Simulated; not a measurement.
# N8Cd4Ge4, r2SCAN: a self-consistent calculation at fixed positions

Program: an electronic-structure code (development build), plane waves with its own PAW datasets. The cell is a slab in vacuum. It was generated, and needn't be a real material.

## Input

Lengths are in Å, energies in eV and positions fractional. Keys for the starting density, mixing and convergence are left out.

```yaml
crystal:
  lattice:
    - [5.830909, 0.0, 0.0]
    - [-0.124601, 6.952364, 0.0]
    - [0.0, 0.0, 17.020217]
  atoms:
    - { symbol: "N", position: [0.028689, 0.099059, 0.057827] }
    - { symbol: "N", position: [0.939265, 0.857205, 0.222708] }
    - { symbol: "N", position: [0.430786, 0.623788, 0.208749] }
    - { symbol: "N", position: [0.575387, 0.393088, 0.063999] }
    - { symbol: Cd, position: [0.094061, 0.607124, 0.258203] }
    - { symbol: Cd, position: [0.015392, 0.36291, 0.104554] }
    - { symbol: Cd, position: [0.397442, 0.13159, 0.094173] }
    - { symbol: Cd, position: [0.60355, 0.889825, 0.252153] }
    - { symbol: Ge, position: [0.100781, 0.103742, 0.259067] }
    - { symbol: Ge, position: [0.906736, 0.839831, 0.119948] }
    - { symbol: Ge, position: [0.410572, 0.603094, 0.102097] }
    - { symbol: Ge, position: [0.557754, 0.350183, 0.25174] }
    - { symbol: "N", position: [0.095557, 0.637024, 0.063086] }
    - { symbol: "N", position: [0.898803, 0.346723, 0.228694] }
    - { symbol: "N", position: [0.331379, 0.129347, 0.23025] }
    - { symbol: "N", position: [0.588653, 0.843956, 0.071846] }
kpoints:
  mp_grid: { grid: [3, 3, 1], shift: [0.5, 0.0, 0.0] }
magnetization:
  spin_polarized: false
scf:
  occupations: { method: cold, width: 0.0153 }
  lower_state_search: "off"
hamiltonian:
  pseudopotentials: { kind: paw }
  xc: r2scan
basis:
  ecutwfc: 500
```

## Result

- Free energy: -53345.6991 eV per cell, -3334.1062 eV per atom (its zero depends on the PAW datasets)
- Energy extrapolated to zero smearing: -53345.6987 eV per cell
- Valence electrons: 176
- k-points at the start of the run: 5
- Spin: not polarised

Electrons near each atom are the smooth valence density's integral over a sphere (radii in Å: N 1.02, Cd 1.40, Ge 1.40). The spheres may overlap, only waves up to 11 Å⁻¹ are summed, and the values aren't ionic charges.

| Atom | Electrons |
|---|---|
| N 1 | 4.61 |
| N 2 | 5.11 |
| N 3 | 4.92 |
| N 4 | 4.65 |
| Cd 5 | 18.97 |
| Cd 6 | 19.10 |
| Cd 7 | 18.87 |
| Cd 8 | 18.85 |
| Ge 9 | 14.53 |
| Ge 10 | 13.54 |
| Ge 11 | 13.88 |
| Ge 12 | 12.91 |
| N 13 | 4.75 |
| N 14 | 4.74 |
| N 15 | 5.48 |
| N 16 | 4.65 |

Long-wave Fourier components of the smooth valence density, as the integral over the cell of the density times exp(-iG·r), in electrons:

| h k l | d, Å | Re | Im |
|---|---|---|---|
| 0 0 1 | 17.020 | 72.7 | -135 |
| 0 0 2 | 8.510 | -51.7 | -77.4 |
| 0 1 0 | 6.952 | -0.73 | -2.44 |
| 0 1 1 | 6.436 | -1.35 | -6.63 |
| 0 1 -1 | 6.436 | -4.25 | -5.43 |
| 1 0 0 | 5.830 | 4.17 | -14.4 |
| 0 0 3 | 5.673 | -18.8 | 3.77 |
| 1 0 1 | 5.515 | -8.36 | -12.8 |
| 1 0 -1 | 5.515 | 9.68 | -5.01 |
| 0 1 2 | 5.384 | -8.57 | -5.21 |
| 0 1 -2 | 5.384 | 1.46 | -12.2 |
| 1 0 2 | 4.810 | -11.6 | -3.36 |
| 1 0 -2 | 4.810 | 5.89 | -0.31 |
| 1 -1 0 | 4.507 | 1.69 | 7.12 |

This state isn't known to be the ground state.
